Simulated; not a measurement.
# CuGa3, r2SCAN0: a self-consistent calculation at fixed positions

Program: an electronic-structure code (development build), plane waves with its own PAW datasets. The cell is a known structure type with other elements put in, then strained and with its atoms displaced. It was generated, and needn't be a real material.

## Input

Lengths are in Å, energies in eV and positions fractional. Keys for the starting density, mixing and convergence are left out.

```yaml
crystal:
  lattice:
    - [4.022797, -0.001989, -0.000149]
    - [-0.001989, 4.02392, -0.000407]
    - [-0.000149, -0.000407, 4.020188]
  atoms:
    - { symbol: Cu, position: [0.988524, 0.004112, 0.965081], spin: 1.0 }
    - { symbol: Ga, position: [0.03163, 0.500749, 0.50082], spin: 0.0 }
    - { symbol: Ga, position: [0.427375, 0.981503, 0.516078], spin: 0.0 }
    - { symbol: Ga, position: [0.463966, 0.481779, 0.980979], spin: 0.0 }
kpoints:
  mp_grid: { grid: [3, 3, 3], shift: [0, 0, 0] }
magnetization:
  spin_polarized: true
scf:
  occupations: { method: cold, width: 0.0117 }
  lower_state_search: full
hamiltonian:
  pseudopotentials: { kind: paw }
  xc: r2scan0
basis:
  ecutwfc: 500
```

## Result

The hybrid ran on the mesh above. Its free energy and density were then corrected to a 5×5×5 mesh, by adding the change that an r2SCAN run showed between the two meshes.

- Free energy: -17995.4164 eV per cell, -4498.8541 eV per atom (its zero depends on the PAW datasets)
- Valence electrons: 58
- Spin: collinear
- Total spin moment of the cell: about 0.1 μB

Electrons near each atom are the smooth valence density's integral over a sphere (radii in Å: Cu 1.40, Ga 1.40). The spheres may overlap, only waves up to 11 Å⁻¹ are summed, and the values aren't ionic charges. The spin moments are the program's own, from other spheres that don't overlap.

| Atom | Electrons | Spin moment, μB |
|---|---|---|
| Cu 1 | 18.38 | 0.04 |
| Ga 2 | 12.02 | 0.07 |
| Ga 3 | 12.02 | 0.07 |
| Ga 4 | 11.93 | 0.05 |

Long-wave Fourier components of the smooth valence density, as its integral over the cell times exp(-iG·r), in electrons:

| h k l | d, Å | Re | Im |
|---|---|---|---|
| 0 1 0 | 4.024 | 5.86 | -0.36 |
| 1 0 0 | 4.023 | 6.95 | -7.80 |
| 0 0 1 | 4.020 | 5.46 | 5.89 |
| 1 -1 0 | 2.846 | 6.01 | 1.14 |
| 0 1 -1 | 2.844 | 5.23 | -5.35 |
| 0 1 1 | 2.844 | 5.43 | 0.49 |
| 1 0 -1 | 2.844 | 4.20 | 3.29 |
| 1 1 0 | 2.844 | 6.54 | 0.60 |
| 1 0 1 | 2.844 | 5.03 | 5.98 |
| 1 -1 1 | 2.323 | 34.7 | 6.05 |
| 1 -1 -1 | 2.323 | 35.0 | 0.21 |
| 1 1 -1 | 2.322 | 33.7 | 2.75 |
| 1 1 1 | 2.321 | 33.7 | 8.68 |
| 0 2 0 | 2.012 | 32.0 | 2.51 |

This state isn't known to be the ground state.
